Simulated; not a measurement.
# LuBi2BrO4, r2SCAN: a self-consistent calculation at fixed positions

Program: an electronic-structure code (development build), plane waves with its own PAW datasets. The cell is a known structure type with other elements put in, at an estimated volume. It was generated, and needn't be a real material.

## Input

Lengths are in Å, energies in eV and positions fractional. Keys for the starting density, mixing and convergence are left out.

```yaml
crystal:
  lattice:
    - [3.808533, 0.0, 0.0]
    - [0.0, 3.808533, 0.0]
    - [0.0, 0.0, 9.032488]
  atoms:
    - { symbol: Lu, position: [0.0, 0.0, 0.0] }
    - { symbol: Bi, position: [0.5, 0.5, 0.7282] }
    - { symbol: Bi, position: [0.5, 0.5, 0.2718] }
    - { symbol: Br, position: [0.0, 0.0, 0.5] }
    - { symbol: O, position: [0.5, 0.0, 0.853] }
    - { symbol: O, position: [0.0, 0.5, 0.853] }
    - { symbol: O, position: [0.5, 0.0, 0.147] }
    - { symbol: O, position: [0.0, 0.5, 0.147] }
kpoints:
  mp_grid: { grid: [5, 5, 2], shift: [0.5, 0.5, 0.0] }
magnetization:
  spin_polarized: false
scf:
  occupations: { method: fermi_dirac, width: 0.0354 }
  lower_state_search: "off"
hamiltonian:
  pseudopotentials: { kind: paw }
  xc: r2scan
basis:
  ecutwfc: 500
```

## Result

- Free energy: -44639.7380 eV per cell, -5579.9672 eV per atom (its zero depends on the PAW datasets)
- Energy extrapolated to zero smearing: -44639.7380 eV per cell
- Valence electrons: 86
- k-points at the start of the run: 12
- Spin: not polarised

Electrons near each atom are the smooth valence density's integral over a sphere (radii in Å: Lu 1.40, Bi 1.40, Br 1.40, O 0.95). The spheres may overlap, only waves up to 11 Å⁻¹ are summed, and the values aren't ionic charges.

| Atom | Electrons |
|---|---|
| Lu 1 | 22.98 |
| Bi 2 | 12.76 |
| Bi 3 | 12.76 |
| Br 4 | 6.13 |
| O 5 | 5.76 |
| O 6 | 5.76 |
| O 7 | 5.76 |
| O 8 | 5.76 |

Long-wave Fourier components of the smooth valence density, as its integral over the cell times exp(-iG·r), in electrons:

| h k l | d, Å | Re | Im |
|---|---|---|---|
| 0 0 1 | 9.033 | 27.7 | 0.00 |
| 0 0 2 | 4.516 | -1.20 | 0.00 |
| 0 1 0 | 3.808 | 4.22 | 0.00 |
| 1 0 0 | 3.808 | 4.22 | 0.00 |
| 0 1 1 | 3.509 | 17.6 | 0.00 |
| 0 1 -1 | 3.509 | 17.6 | 0.00 |
| 1 0 1 | 3.509 | 17.6 | 0.00 |
| 1 0 -1 | 3.509 | 17.6 | 0.00 |
| 0 0 3 | 3.011 | 3.71 | 0.00 |
| 0 1 2 | 2.912 | 34.3 | 0.00 |
| 0 1 -2 | 2.912 | 34.3 | 0.00 |
| 1 0 2 | 2.912 | 34.3 | 0.00 |
| 1 0 -2 | 2.912 | 34.3 | 0.00 |
| 1 1 0 | 2.693 | 15.4 | 0.00 |

This state isn't known to be the ground state.
